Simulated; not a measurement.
# Ti2P2Ba, r2SCAN0: a self-consistent calculation at fixed positions

Program: an electronic-structure code (development build), plane waves with its own PAW datasets. The cell is a known structure type with other elements put in, at an estimated volume. It was generated, and needn't be a real material.

## Input

Lengths are in Å, energies in eV and positions fractional. Keys for the starting density, mixing and convergence are left out.

```yaml
crystal:
  lattice:
    - [2.226397, 3.856232, 0.0]
    - [-2.226397, 3.856232, 0.0]
    - [0.0, 0.0, 7.56135]
  atoms:
    - { symbol: Ti, position: [0.3333, 0.3334, 0.6247], spin: 1.0 }
    - { symbol: Ti, position: [0.6667, 0.6666, 0.3753], spin: -1.0 }
    - { symbol: P, position: [0.3333, 0.3334, 0.268] }
    - { symbol: P, position: [0.6667, 0.6666, 0.732] }
    - { symbol: Ba, position: [0.0, 0.0, 0.0] }
kpoints:
  mp_grid: { grid: [5, 5, 3], shift: [0, 0, 0] }
magnetization:
  spin_polarized: true
scf:
  occupations: { method: fermi_dirac, width: 0.0843 }
hamiltonian:
  pseudopotentials: { kind: paw }
  xc: r2scan0
basis:
  ecutwfc: 500
```

## Result

- Free energy: -12493.7843 eV per cell, -2498.7569 eV per atom (its zero depends on the PAW datasets)
- Energy extrapolated to zero smearing: -12493.7842 eV per cell
- Valence electrons: 44
- k-points at the start of the run: 24
- Spin: collinear
- Total spin moment of the cell: about 0.0 μB

Electrons near each atom are the smooth valence density's integral over a sphere (radii in Å: Ti 1.40, P 1.39, Ba 1.40). The spheres may overlap, only waves up to 11 Å⁻¹ are summed, and the values aren't ionic charges. The spin moments are the program's own, from other spheres that don't overlap.

| Atom | Electrons | Spin moment, μB |
|---|---|---|
| Ti 1 | 10.63 | 1.44 |
| Ti 2 | 10.63 | -1.44 |
| P 3 | 4.58 | 0.03 |
| P 4 | 4.58 | -0.03 |
| Ba 5 | 7.36 | 0.00 |

Long-wave Fourier components of the smooth valence density, as its integral over the cell times exp(-iG·r), in electrons:

| h k l | d, Å | Re | Im |
|---|---|---|---|
| 0 0 1 | 7.561 | -8.24 | 0.00 |
| 0 1 0 | 3.856 | -6.51 | 0.00 |
| 1 0 0 | 3.856 | -6.50 | 0.00 |
| 1 1 0 | 3.856 | -6.50 | 0.00 |
| 0 0 2 | 3.781 | -0.58 | 0.00 |
| 0 1 1 | 3.435 | 15.9 | 0.00 |
| 0 1 -1 | 3.435 | 4.72 | 0.00 |
| 1 0 1 | 3.435 | 15.9 | 0.00 |
| 1 0 -1 | 3.435 | 4.71 | 0.00 |
| 1 1 1 | 3.435 | 4.71 | 0.00 |
| 1 1 -1 | 3.435 | 15.9 | 0.00 |
| 0 1 2 | 2.700 | -7.10 | 0.00 |
| 0 1 -2 | 2.700 | 15.1 | 0.00 |
| 1 0 2 | 2.700 | -7.11 | 0.00 |

This state isn't known to be the ground state.
